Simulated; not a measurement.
# ZnI2, PBE: a self-consistent calculation at fixed positions

Program: an electronic-structure code (development build), plane waves with its own PAW datasets. The cell matches entry 9009137 of the Crystallography Open Database, at 1.026 times its volume per atom.

## Input

Lengths are in Å, energies in eV and positions fractional. Keys for the starting density, mixing and convergence are left out.

```yaml
crystal:
  lattice:
    - [4.2861, 0.0, 0.0]
    - [-2.14305, 3.711873, 0.0]
    - [-2.14305, 1.237291, 7.227544]
  atoms:
    - { symbol: Zn, position: [0.0, 0.0, 0.0] }
    - { symbol: I, position: [0.25, 0.75, 0.75] }
    - { symbol: I, position: [0.75, 0.25, 0.25] }
kpoints:
  mp_grid: { grid: [5, 5, 3], shift: [0.0, 0.0, 0.0] }
magnetization:
  spin_polarized: false
scf:
  occupations: { method: gaussian, width: 0.2516 }
  lower_state_search: "off"
hamiltonian:
  pseudopotentials: { kind: paw }
  xc: pbe
basis:
  ecutwfc: 420
```

## Result

- Free energy: -18345.9510 eV per cell, -6115.3170 eV per atom (its zero depends on the PAW datasets)
- Energy extrapolated to zero smearing: -18345.9510 eV per cell
- Valence electrons: 46
- k-points at the start of the run: 24
- Spin: not polarised

Electrons near each atom are the smooth valence density's integral over a sphere (radii in Å: Zn 1.40, I 1.40). The spheres may overlap, only waves up to 11 Å⁻¹ are summed, and the values aren't ionic charges.

| Atom | Electrons |
|---|---|
| Zn 1 | 10.71 |
| I 2 | 15.02 |
| I 3 | 15.02 |

Long-wave Fourier components of the smooth valence density, as the integral over the cell of the density times exp(-iG·r), in electrons:

| h k l | d, Å | Re | Im |
|---|---|---|---|
| 0 0 1 | 7.228 | 11.0 | 0.00 |
| 0 1 0 | 3.659 | 9.14 | 0.00 |
| 1 0 0 | 3.659 | 9.14 | 0.00 |
| 1 -1 -1 | 3.659 | 9.14 | 0.00 |
| 0 0 2 | 3.614 | -14.2 | 0.00 |
| 0 1 1 | 3.512 | -13.8 | 0.00 |
| 1 0 -1 | 3.512 | -13.8 | 0.00 |
| 1 -1 0 | 3.512 | -13.8 | 0.00 |
| 0 1 -1 | 3.063 | 29.0 | 0.00 |
| 1 0 1 | 3.063 | 29.0 | 0.00 |
| 1 -1 -2 | 3.063 | 29.0 | 0.00 |
| 0 1 2 | 2.820 | 8.00 | 0.00 |
| 1 0 -2 | 2.820 | 8.00 | 0.00 |
| 1 -1 1 | 2.820 | 8.00 | 0.00 |

This state isn't known to be the ground state.
